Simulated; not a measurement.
# VBr2, PBE: a self-consistent calculation at fixed positions

Program: an electronic-structure code (development build), plane waves with its own PAW datasets. The cell is a known structure type with other elements put in, then strained and with its atoms displaced. It was generated, and needn't be a real material.

## Input

Lengths are in Å, energies in eV and positions fractional. Keys for the starting density, mixing and convergence are left out.

```yaml
crystal:
  lattice:
    - [3.85472, -0.124331, 0.067448]
    - [-2.035034, 3.252286, -0.024868]
    - [0.111223, 0.016863, 6.12125]
  atoms:
    - { symbol: V, position: [0.94056, 0.93915, 0.014843] }
    - { symbol: Br, position: [0.621062, 0.304273, 0.234439] }
    - { symbol: Br, position: [0.295812, 0.63784, 0.749373] }
kpoints:
  mp_grid: { grid: [6, 6, 3], shift: [0.5, 0.5, 0.0] }
magnetization:
  spin_polarized: false
scf:
  occupations: { method: fermi_dirac }
  lower_state_search: "off"
hamiltonian:
  pseudopotentials: { kind: paw }
  xc: pbe
basis:
  ecutwfc: 420
```

## Result

- Free energy: -8480.0220 eV per cell, -2826.6740 eV per atom (its zero depends on the PAW datasets)
- Energy extrapolated to zero smearing: -8479.9264 eV per cell
- Valence electrons: 27
- k-points at the start of the run: 54
- Spin: not polarised

Electrons near each atom are the smooth valence density's integral over a sphere (radii in Å: V 1.40, Br 1.40). The spheres may overlap, only waves up to 11 Å⁻¹ are summed, and the values aren't ionic charges.

| Atom | Electrons |
|---|---|
| V 1 | 11.95 |
| Br 2 | 6.18 |
| Br 3 | 6.09 |

Long-wave Fourier components of the smooth valence density, as the integral over the cell of the density times exp(-iG·r), in electrons:

| h k l | d, Å | Re | Im |
|---|---|---|---|
| 0 0 1 | 6.118 | 11.9 | -1.00 |
| 1 -1 0 | 3.393 | 5.72 | -0.34 |
| 1 0 0 | 3.200 | 4.90 | 2.32 |
| 0 1 0 | 3.185 | 4.94 | 2.69 |
| 0 0 2 | 3.059 | 2.46 | -2.20 |
| 1 -1 1 | 3.003 | 3.18 | -1.55 |
| 1 -1 -1 | 2.933 | 12.8 | 0.83 |
| 1 0 1 | 2.876 | 11.8 | 3.54 |
| 0 1 1 | 2.833 | 3.26 | 1.25 |
| 0 1 -1 | 2.817 | 11.2 | 4.22 |
| 1 0 -1 | 2.798 | 2.81 | 2.68 |
| 1 -1 2 | 2.304 | 7.63 | -1.13 |
| 1 0 2 | 2.249 | 7.90 | 1.76 |
| 1 -1 -2 | 2.241 | 7.87 | 1.14 |

This state isn't known to be the ground state.
